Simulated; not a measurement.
# Sr4Cr4F16, PBE: a self-consistent calculation at fixed positions

Program: an electronic-structure code (development build), plane waves with its own PAW datasets. The cell is a known structure type with other elements put in, at an estimated volume. It was generated, and needn't be a real material.

## Input

Lengths are in Å, energies in eV and positions fractional. Keys for the starting density, mixing and convergence are left out.

```yaml
crystal:
  lattice:
    - [5.870004, -7.200459, 0.0]
    - [1.956668, -7.200459, -5.604112]
    - [3.913336, 0.0, -5.604112]
  atoms:
    - { symbol: Sr, position: [0.352175, 0.964165, 0.989655] }
    - { symbol: Sr, position: [0.852175, 0.464165, 0.489655] }
    - { symbol: Sr, position: [0.444005, 0.239655, 0.214165] }
    - { symbol: Sr, position: [0.944005, 0.739655, 0.714165] }
    - { symbol: Cr, position: [0.33915, 0.82785, 0.57735], spin: 3.0 }
    - { symbol: Cr, position: [0.83915, 0.32785, 0.07735], spin: 3.0 }
    - { symbol: Cr, position: [0.00565, 0.82735, 0.07785], spin: 3.0 }
    - { symbol: Cr, position: [0.50565, 0.32735, 0.57785], spin: 3.0 }
    - { symbol: F, position: [0.2366, 0.0838, 0.6032] }
    - { symbol: F, position: [0.7366, 0.5838, 0.1032] }
    - { symbol: F, position: [0.3264, 0.3532, 0.8338] }
    - { symbol: F, position: [0.8264, 0.8532, 0.3338] }
    - { symbol: F, position: [0.1982, 0.7364, 0.8345] }
    - { symbol: F, position: [0.6982, 0.2364, 0.3345] }
    - { symbol: F, position: [0.4809, 0.5845, 0.4864] }
    - { symbol: F, position: [0.9809, 0.0845, 0.9864] }
    - { symbol: F, position: [0.4935, 0.9067, 0.3064] }
    - { symbol: F, position: [0.9935, 0.4067, 0.8064] }
    - { symbol: F, position: [0.0434, 0.5564, 0.1567] }
    - { symbol: F, position: [0.5434, 0.0564, 0.6567] }
    - { symbol: F, position: [0.09865, 0.06995, 0.31705] }
    - { symbol: F, position: [0.59865, 0.56995, 0.81705] }
    - { symbol: F, position: [0.26435, 0.56705, 0.31995] }
    - { symbol: F, position: [0.76435, 0.06705, 0.81995] }
kpoints:
  mp_grid: { grid: [3, 4, 4], shift: [0.5, 0.0, 0.5] }
magnetization:
  spin_polarized: true
scf:
  occupations: { method: methfessel_paxton, width: 0.0193 }
hamiltonian:
  pseudopotentials: { kind: paw }
  xc: pbe
basis:
  ecutwfc: 420
```

## Result

- Free energy: -40646.8605 eV per cell, -1693.6192 eV per atom (its zero depends on the PAW datasets)
- Energy extrapolated to zero smearing: -40646.8605 eV per cell
- Valence electrons: 208
- k-points at the start of the run: 24
- Spin: collinear

Electrons near each atom are the smooth valence density's integral over a sphere (radii in Å: Sr 1.40, Cr 1.40, F 0.96). The spheres may overlap, only waves up to 11 Å⁻¹ are summed, and the values aren't ionic charges. The spin moments are the program's own, from other spheres that don't overlap.

| Atom | Electrons | Spin moment, μB |
|---|---|---|
| Sr 1 | 8.03 | 0.01 |
| Sr 2 | 8.03 | 0.01 |
| Sr 3 | 8.03 | 0.01 |
| Sr 4 | 8.03 | 0.01 |
| Cr 5 | 14.16 | 2.98 |
| Cr 6 | 14.16 | 2.98 |
| Cr 7 | 14.16 | 2.98 |
| Cr 8 | 14.16 | 2.98 |
| F 9 | 6.77 | 0.04 |
| F 10 | 6.77 | 0.04 |
| F 11 | 6.77 | 0.04 |
| F 12 | 6.77 | 0.04 |
| F 13 | 6.78 | 0.04 |
| F 14 | 6.78 | 0.04 |
| F 15 | 6.78 | 0.04 |
| F 16 | 6.78 | 0.04 |
| F 17 | 6.77 | 0.02 |
| F 18 | 6.77 | 0.02 |
| F 19 | 6.77 | 0.02 |
| F 20 | 6.77 | 0.02 |
| F 21 | 6.78 | 0.05 |
| F 22 | 6.78 | 0.05 |
| F 23 | 6.78 | 0.05 |
| F 24 | 6.78 | 0.05 |

Long-wave Fourier components of the smooth valence density, as its integral over the cell times exp(-iG·r), in electrons:

| h k l | d, Å | Re | Im |
|---|---|---|---|
| 1 1 0 | 7.200 | 16.4 | 0.00 |
| 1 0 -1 | 4.423 | 27.3 | 22.4 |
| 1 2 1 | 4.423 | -27.3 | 22.4 |
| 1 0 1 | 3.776 | 47.4 | 0.00 |
| 2 1 1 | 3.776 | 47.4 | 0.00 |
| 2 2 0 | 3.600 | -40.0 | 0.00 |
| 1 1 2 | 3.132 | 13.4 | -21.3 |
| 2 2 2 | 3.132 | -13.4 | 21.3 |
| 1 -1 0 | 3.132 | -13.4 | -21.3 |
| 2 0 0 | 3.132 | 13.4 | 21.3 |
| 0 1 -1 | 3.033 | -3.02 | 0.00 |
| 3 2 1 | 3.033 | -3.02 | 0.00 |
| 2 1 -1 | 3.029 | 37.2 | 38.5 |
| 2 3 1 | 3.029 | -37.2 | 38.5 |

This state isn't known to be the ground state.
